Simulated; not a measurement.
# Pr2Ir4, PBE: a self-consistent calculation at fixed positions

Program: an electronic-structure code (development build), plane waves with its own PAW datasets. The cell matches entry 1523725 of the Crystallography Open Database, at 0.999 times its volume per atom.

## Input

Lengths are in Å, energies in eV and positions fractional. Keys for the starting density, mixing and convergence are left out.

```yaml
crystal:
  lattice:
    - [0.0, 3.80890588, 3.80890588]
    - [3.80890588, 0.0, 3.80890588]
    - [3.80890588, 3.80890588, 0.0]
  atoms:
    - { symbol: Pr, position: [0.0, 0.0, 0.0] }
    - { symbol: Pr, position: [0.25, 0.25, 0.25] }
    - { symbol: Ir, position: [0.625, 0.625, 0.625] }
    - { symbol: Ir, position: [0.125, 0.625, 0.625] }
    - { symbol: Ir, position: [0.625, 0.625, 0.125] }
    - { symbol: Ir, position: [0.625, 0.125, 0.625] }
kpoints:
  mp_grid: { grid: [4, 4, 4], shift: [0.0, 0.0, 0.0] }
magnetization:
  spin_polarized: true
scf:
  occupations: { method: fermi_dirac }
hamiltonian:
  pseudopotentials: { kind: paw }
  xc: pbe
basis:
  ecutwfc: 420
```

## Result

- Free energy: -61614.9658 eV per cell, -10269.1610 eV per atom (its zero depends on the PAW datasets)
- Energy extrapolated to zero smearing: -61614.7524 eV per cell
- Valence electrons: 94
- k-points at the start of the run: 8
- Spin: collinear
- Total spin moment of the cell: about 3.7 μB

Electrons near each atom are the smooth valence density's integral over a sphere (radii in Å: Pr 1.40, Ir 1.40). The spheres may overlap, only waves up to 11 Å⁻¹ are summed, and the values aren't ionic charges. The spin moments are the program's own, from other spheres that don't overlap.

| Atom | Electrons | Spin moment, μB |
|---|---|---|
| Pr 1 | 10.56 | 1.94 |
| Pr 2 | 10.56 | 1.94 |
| Ir 3 | 16.10 | -0.12 |
| Ir 4 | 16.10 | -0.12 |
| Ir 5 | 16.10 | -0.12 |
| Ir 6 | 16.10 | -0.12 |

Long-wave Fourier components of the smooth valence density, as its integral over the cell times exp(-iG·r), in electrons:

| h k l | d, Å | Re | Im |
|---|---|---|---|
| 0 1 0 | 4.398 | -10.0 | 10.0 |
| 1 0 0 | 4.398 | -10.0 | 10.0 |
| 1 1 1 | 4.398 | -10.0 | -10.0 |
| 0 0 1 | 4.398 | -10.0 | 10.0 |
| 1 2 1 | 2.693 | 9.28 | 0.00 |
| 2 1 1 | 2.693 | 9.28 | 0.00 |
| 0 1 -1 | 2.693 | 9.28 | 0.00 |
| 1 0 -1 | 2.693 | 9.28 | 0.00 |
| 1 1 2 | 2.693 | 9.28 | 0.00 |
| 1 -1 0 | 2.693 | 9.28 | 0.00 |
| 0 1 2 | 2.297 | 13.6 | 13.6 |
| 0 2 1 | 2.297 | 13.6 | 13.6 |
| 1 0 2 | 2.297 | 13.6 | 13.6 |
| 1 1 -1 | 2.297 | 13.6 | -13.6 |

This state isn't known to be the ground state. An open f shell has many self-consistent states, and a run often ends in a higher one.
